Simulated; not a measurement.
# ErB2, r2SCAN: a self-consistent calculation at fixed positions

Program: an electronic-structure code (development build), plane waves with its own PAW datasets. The cell is a known structure type with other elements put in, then strained and with its atoms displaced. It was generated, and needn't be a real material.

## Input

Lengths are in Å, energies in eV and positions fractional. Keys for the starting density, mixing and convergence are left out.

```yaml
crystal:
  lattice:
    - [1.609134, 2.784133, -0.004827]
    - [-1.61349, 2.786648, -0.001332]
    - [-0.004074, -0.004145, 3.760117]
  atoms:
    - { symbol: Er, position: [0.953361, 0.043331, 0.960946] }
    - { symbol: B, position: [0.321937, 0.374144, 0.493105] }
    - { symbol: B, position: [0.671263, 0.668813, 0.549013] }
kpoints:
  mp_grid: { grid: [6, 6, 5], shift: [0.0, 0.5, 0.5] }
magnetization:
  spin_polarized: true
scf:
  occupations: { method: fermi_dirac }
hamiltonian:
  pseudopotentials: { kind: paw }
  xc: r2scan
basis:
  ecutwfc: 500
```

## Result

- Free energy: -12414.2151 eV per cell, -4138.0717 eV per atom (its zero depends on the PAW datasets)
- Energy extrapolated to zero smearing: -12414.1990 eV per cell
- Valence electrons: 28
- k-points at the start of the run: 90
- Spin: collinear
- Total spin moment of the cell: about 3.0 μB

Electrons near each atom are the smooth valence density's integral over a sphere (radii in Å: Er 1.40, B 1.15). The spheres may overlap, only waves up to 11 Å⁻¹ are summed, and the values aren't ionic charges. The spin moments are the program's own, from other spheres that don't overlap.

| Atom | Electrons | Spin moment, μB |
|---|---|---|
| Er 1 | 20.26 | 2.98 |
| B 2 | 3.10 | -0.01 |
| B 3 | 3.17 | -0.01 |

Long-wave Fourier components of the smooth valence density, as its integral over the cell times exp(-iG·r), in electrons:

| h k l | d, Å | Re | Im |
|---|---|---|---|
| 0 0 1 | 3.760 | 12.3 | 4.56 |
| 0 1 0 | 2.791 | 11.6 | -3.47 |
| 1 0 0 | 2.788 | 11.9 | 3.94 |
| 1 1 0 | 2.785 | 12.5 | 0.41 |
| 1 0 -1 | 2.243 | 12.3 | 0.70 |
| 0 1 1 | 2.242 | 12.0 | -0.52 |
| 1 1 -1 | 2.241 | 11.5 | -2.49 |
| 0 1 -1 | 2.240 | 11.0 | -5.58 |
| 1 0 1 | 2.236 | 10.2 | 5.71 |
| 1 1 1 | 2.236 | 11.8 | 2.72 |
| 0 0 2 | 1.880 | 8.77 | 4.16 |
| 1 -1 0 | 1.611 | 6.45 | 3.99 |
| 1 2 0 | 1.610 | 7.35 | -1.89 |
| 2 1 0 | 1.608 | 7.16 | 2.27 |

This state isn't known to be the ground state. An open f shell has many self-consistent states, and a run often ends in a higher one.
